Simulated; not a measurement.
# CeN, PBE +U with spin-orbit coupling: a self-consistent calculation at fixed positions

Program: an electronic-structure code (development build), plane waves with its own PAW datasets. The cell is a known structure type with other elements put in, at an estimated volume. It was generated, and needn't be a real material.

## Input

Lengths are in Å, energies in eV and positions fractional. Keys for the starting density, mixing and convergence are left out.

```yaml
crystal:
  lattice:
    - [0.0, 2.50701582, 2.50701582]
    - [2.50701582, 0.0, 2.50701582]
    - [2.50701582, 2.50701582, 0.0]
  atoms:
    - { symbol: Ce, position: [0.0, 0.0, 0.0] }
    - { symbol: "N", position: [0.5, 0.5, 0.5] }
kpoints:
  mp_grid: { grid: [6, 6, 6], shift: [0.0, 0.0, 0.0] }
magnetization:
  noncollinear: true
  spin_orbit: true
scf:
  occupations: { method: fermi_dirac, width: 0.0373 }
hamiltonian:
  pseudopotentials: { kind: paw_fr }
  xc: pbe
  hubbard:
    projectors: all-electron-ortho-atomic
    sites: [{ species: Ce, l: f, u: 7.21, j: 0.31 }]
basis:
  ecutwfc: 420
```

## Result

- Free energy: -6965.9086 eV per cell, -3482.9543 eV per atom (its zero depends on the PAW datasets)
- Energy extrapolated to zero smearing: -6965.9065 eV per cell
- Valence electrons: 17
- k-points at the start of the run: 16
- Spin: spinor wavefunctions, with every site's spin moment under 0.01 μB

Electrons near each atom are the smooth valence density's integral over a sphere (radii in Å: Ce 1.40, N 1.02). The spheres may overlap, only waves up to 11 Å⁻¹ are summed, and the values aren't ionic charges.

| Atom | Electrons |
|---|---|
| Ce 1 | 9.36 |
| N 2 | 4.83 |

Eigenvalues of the Hubbard occupation matrices (spin and orbital together):

- Ce 1 4f: 0.02 0.02 0.02 0.02 0.02 0.02 0.05 0.05 0.06 0.06 0.07 0.07 0.07 0.07

Long-wave Fourier components of the smooth valence density, as its integral over the cell times exp(-iG·r), in electrons:

| h k l | d, Å | Re | Im |
|---|---|---|---|
| 0 0 1 | 2.895 | 0.79 | 0.00 |
| 0 1 0 | 2.895 | 0.79 | 0.00 |
| 1 0 0 | 2.895 | 0.79 | 0.00 |
| 1 1 1 | 2.895 | 0.79 | 0.00 |
| 0 1 1 | 2.507 | 5.92 | 0.00 |
| 1 0 1 | 2.507 | 5.92 | 0.00 |
| 1 1 0 | 2.507 | 5.92 | 0.00 |
| 0 1 -1 | 1.773 | 2.14 | 0.00 |
| 1 0 -1 | 1.773 | 2.14 | 0.00 |
| 1 1 2 | 1.773 | 2.14 | 0.00 |
| 1 2 1 | 1.773 | 2.14 | 0.00 |
| 1 -1 0 | 1.773 | 2.14 | 0.00 |
| 2 1 1 | 1.773 | 2.14 | 0.00 |
| 0 1 2 | 1.512 | -1.26 | 0.00 |

A later search on this cell and these settings reached a state 550 meV per atom lower, so the state above isn't the ground state. An open f shell has many self-consistent states, and a run often ends in a higher one.
